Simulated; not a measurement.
# Sb2Rb2Mn2, PBE: a self-consistent calculation at fixed positions

Program: an electronic-structure code (development build), plane waves with its own PAW datasets. The cell is strained, with displaced atoms. It was generated, and needn't be a real material.

## Input

Lengths are in Å, energies in eV and positions fractional. Keys for the starting density, mixing and convergence are left out.

```yaml
crystal:
  lattice:
    - [4.816799, -0.01758, 0.008418]
    - [-0.01758, 4.846213, -0.042157]
    - [0.015055, -0.075395, 8.668669]
  atoms:
    - { symbol: Sb, position: [0.079377, 0.537195, 0.170705] }
    - { symbol: Sb, position: [0.503743, 0.036938, 0.846211] }
    - { symbol: Rb, position: [0.041693, 0.457009, 0.669153] }
    - { symbol: Rb, position: [0.497399, 0.001392, 0.358633] }
    - { symbol: Mn, position: [0.036031, 0.047769, 0.001506] }
    - { symbol: Mn, position: [0.549624, 0.527604, 0.00185] }
kpoints:
  mp_grid: { grid: [4, 4, 2], shift: [0.5, 0.0, 0.0] }
magnetization:
  spin_polarized: false
scf:
  occupations: { method: fermi_dirac }
  lower_state_search: "off"
hamiltonian:
  pseudopotentials: { kind: paw }
  xc: pbe
basis:
  ecutwfc: 420
```

## Result

- Free energy: -27298.9227 eV per cell, -4549.8205 eV per atom (its zero depends on the PAW datasets)
- Energy extrapolated to zero smearing: -27298.7122 eV per cell
- Valence electrons: 78
- k-points at the start of the run: 16
- Spin: not polarised

Electrons near each atom are the smooth valence density's integral over a sphere (radii in Å: Sb 1.40, Rb 1.40, Mn 1.40). The spheres may overlap, only waves up to 11 Å⁻¹ are summed, and the values aren't ionic charges.

| Atom | Electrons |
|---|---|
| Sb 1 | 13.11 |
| Sb 2 | 13.16 |
| Rb 3 | 7.47 |
| Rb 4 | 7.46 |
| Mn 5 | 14.11 |
| Mn 6 | 14.10 |

Long-wave Fourier components of the smooth valence density, as the integral over the cell of the density times exp(-iG·r), in electrons:

| h k l | d, Å | Re | Im |
|---|---|---|---|
| 0 0 1 | 8.668 | 34.4 | -0.30 |
| 0 1 0 | 4.846 | -0.15 | -3.33 |
| 1 0 0 | 4.817 | -1.38 | -6.15 |
| 0 0 2 | 4.334 | 9.91 | 1.35 |
| 0 1 -1 | 4.261 | -6.07 | -10.3 |
| 1 0 1 | 4.216 | -4.14 | -9.11 |
| 1 0 -1 | 4.204 | 3.23 | 7.89 |
| 0 1 1 | 4.199 | 5.41 | 8.28 |
| 1 -1 0 | 3.429 | -6.01 | 2.16 |
| 1 1 0 | 3.404 | -6.97 | -1.82 |
| 0 1 -2 | 3.259 | -0.04 | -25.7 |
| 1 0 2 | 3.227 | -7.14 | -19.9 |
| 1 0 -2 | 3.216 | 2.55 | 27.5 |
| 1 -1 1 | 3.204 | 18.5 | -1.41 |

This state isn't known to be the ground state. Spin polarisation was switched off, and a magnetic state may lie much lower.
